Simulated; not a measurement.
# C2, PBE: a self-consistent calculation at fixed positions

Program: an electronic-structure code (development build), plane waves with its own PAW datasets. The system is an isolated atom, molecule or cluster in a periodic box.

## Input

Lengths are in Å, energies in eV and positions fractional. Keys for the starting density, mixing and convergence are left out.

```yaml
crystal:
  lattice:
    - [6.283418, 0.0, 0.0]
    - [0.0, 9.270949, 0.0]
    - [0.0, 0.0, 6.6241]
  atoms:
    - { symbol: C, position: [0.711107, 0.797755, 0.34337] }
    - { symbol: C, position: [0.768818, 0.904898, 0.461004] }
kpoints:
  mp_grid: { grid: [1, 1, 1], shift: [0.0, 0.0, 0.0] }
magnetization:
  spin_polarized: false
scf:
  occupations: { method: fermi_dirac }
  lower_state_search: "off"
hamiltonian:
  pseudopotentials: { kind: paw }
  xc: pbe
basis:
  ecutwfc: 420
```

## Result

- Free energy: -492.5904 eV per cell, -246.2952 eV per atom (its zero depends on the PAW datasets)
- Energy extrapolated to zero smearing: -492.4400 eV per cell
- Valence electrons: 8
- k-points at the start of the run: 1
- Spin: not polarised

Electrons near each atom are the smooth valence density's integral over a sphere (radii in Å: C 1.06). The spheres may overlap, only waves up to 11 Å⁻¹ are summed, and the values aren't ionic charges.

| Atom | Electrons |
|---|---|
| C 1 | 3.70 |
| C 2 | 3.70 |

Long-wave Fourier components of the smooth valence density, as its integral over the cell times exp(-iG·r), in electrons:

| h k l | d, Å | Re | Im |
|---|---|---|---|
| 0 1 0 | 9.271 | 4.20 | 5.68 |
| 0 0 1 | 6.624 | -5.35 | -3.77 |
| 1 0 0 | 6.283 | -0.43 | 6.77 |
| 0 1 1 | 5.390 | -0.11 | -5.06 |
| 0 1 -1 | 5.390 | -6.21 | -2.05 |
| 1 1 0 | 5.201 | -4.74 | 3.07 |
| 1 -1 0 | 5.201 | 4.88 | 4.11 |
| 0 2 0 | 4.636 | -1.42 | 4.64 |
| 1 0 1 | 4.559 | 3.27 | -4.06 |
| 1 0 -1 | 4.559 | -3.12 | -5.08 |
| 1 1 1 | 4.091 | 3.71 | 0.15 |
| 1 1 -1 | 4.091 | 2.10 | -5.22 |
| 1 -1 1 | 4.091 | -1.41 | -5.38 |
| 1 -1 -1 | 4.091 | -4.94 | -0.42 |

This state isn't known to be the ground state.
